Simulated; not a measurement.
# Lu2Si2O7F, PBE: a self-consistent calculation at fixed positions

Program: an electronic-structure code (development build), plane waves with its own PAW datasets. The cell is a crystal's, with a point defect. It was generated, and needn't be a real material.

## Input

Lengths are in Å, energies in eV and positions fractional. Keys for the starting density, mixing and convergence are left out.

```yaml
crystal:
  lattice:
    - [3.462708, 4.605679, -0.033902]
    - [3.362241, -4.528785, -0.080601]
    - [1.065878, -0.01323, -4.94394]
  atoms:
    - { symbol: Lu, position: [0.281864, 0.698481, 0.992996] }
    - { symbol: Lu, position: [0.701968, 0.31449, 0.006527] }
    - { symbol: Si, position: [0.209215, 0.202338, 0.591857] }
    - { symbol: Si, position: [0.75231, 0.756855, 0.405386] }
    - { symbol: O, position: [0.994306, 0.007442, 0.506788] }
    - { symbol: O, position: [0.40546, 0.391079, 0.268787] }
    - { symbol: O, position: [0.627463, 0.619011, 0.657486] }
    - { symbol: O, position: [0.396273, 0.118572, 0.751037] }
    - { symbol: O, position: [0.880319, 0.604841, 0.245024] }
    - { symbol: O, position: [0.612668, 0.934475, 0.265342] }
    - { symbol: O, position: [0.0767, 0.393829, 0.77394] }
    - { symbol: F, position: [0.823326, 0.919201, 0.826714] }
kpoints:
  mp_grid: { grid: [4, 4, 4], shift: [0.0, 0.0, 0.5] }
magnetization:
  spin_polarized: false
scf:
  occupations: { method: fermi_dirac }
  lower_state_search: "off"
hamiltonian:
  pseudopotentials: { kind: paw }
  xc: pbe
basis:
  ecutwfc: 420
```

## Result

- Free energy: -35525.6296 eV per cell, -2960.4691 eV per atom (its zero depends on the PAW datasets)
- Energy extrapolated to zero smearing: -35525.5612 eV per cell
- Valence electrons: 107
- k-points at the start of the run: 32
- Spin: not polarised

Electrons near each atom are the smooth valence density's integral over a sphere (radii in Å: Lu 1.40, Si 1.40, O 0.95, F 0.96). The spheres may overlap, only waves up to 11 Å⁻¹ are summed, and the values aren't ionic charges.

| Atom | Electrons |
|---|---|
| Lu 1 | 22.65 |
| Lu 2 | 22.91 |
| Si 3 | 6.59 |
| Si 4 | 8.50 |
| O 5 | 5.88 |
| O 6 | 5.71 |
| O 7 | 6.05 |
| O 8 | 5.86 |
| O 9 | 5.92 |
| O 10 | 5.83 |
| O 11 | 5.76 |
| F 12 | 6.65 |

Long-wave Fourier components of the smooth valence density, as its integral over the cell times exp(-iG·r), in electrons:

| h k l | d, Å | Re | Im |
|---|---|---|---|
| 1 0 0 | 5.436 | -9.94 | 8.08 |
| 0 1 0 | 5.313 | -11.4 | 2.23 |
| 0 0 1 | 4.925 | 32.6 | 5.06 |
| 1 -1 0 | 4.566 | -14.3 | -0.74 |
| 1 0 1 | 4.027 | -5.13 | 4.21 |
| 0 1 1 | 4.007 | -12.2 | 4.97 |
| 1 -1 -1 | 3.366 | -33.5 | -4.87 |
| 1 0 -1 | 3.362 | -13.6 | -4.77 |
| 1 -1 1 | 3.331 | -41.2 | 2.26 |
| 1 1 0 | 3.323 | 20.6 | 5.66 |
| 0 1 -1 | 3.315 | -16.9 | -4.88 |
| 1 1 1 | 3.101 | 35.9 | 4.06 |
| 2 -1 0 | 2.793 | 21.4 | 10.8 |
| 1 -2 0 | 2.743 | 29.1 | 5.07 |

This state isn't known to be the ground state.
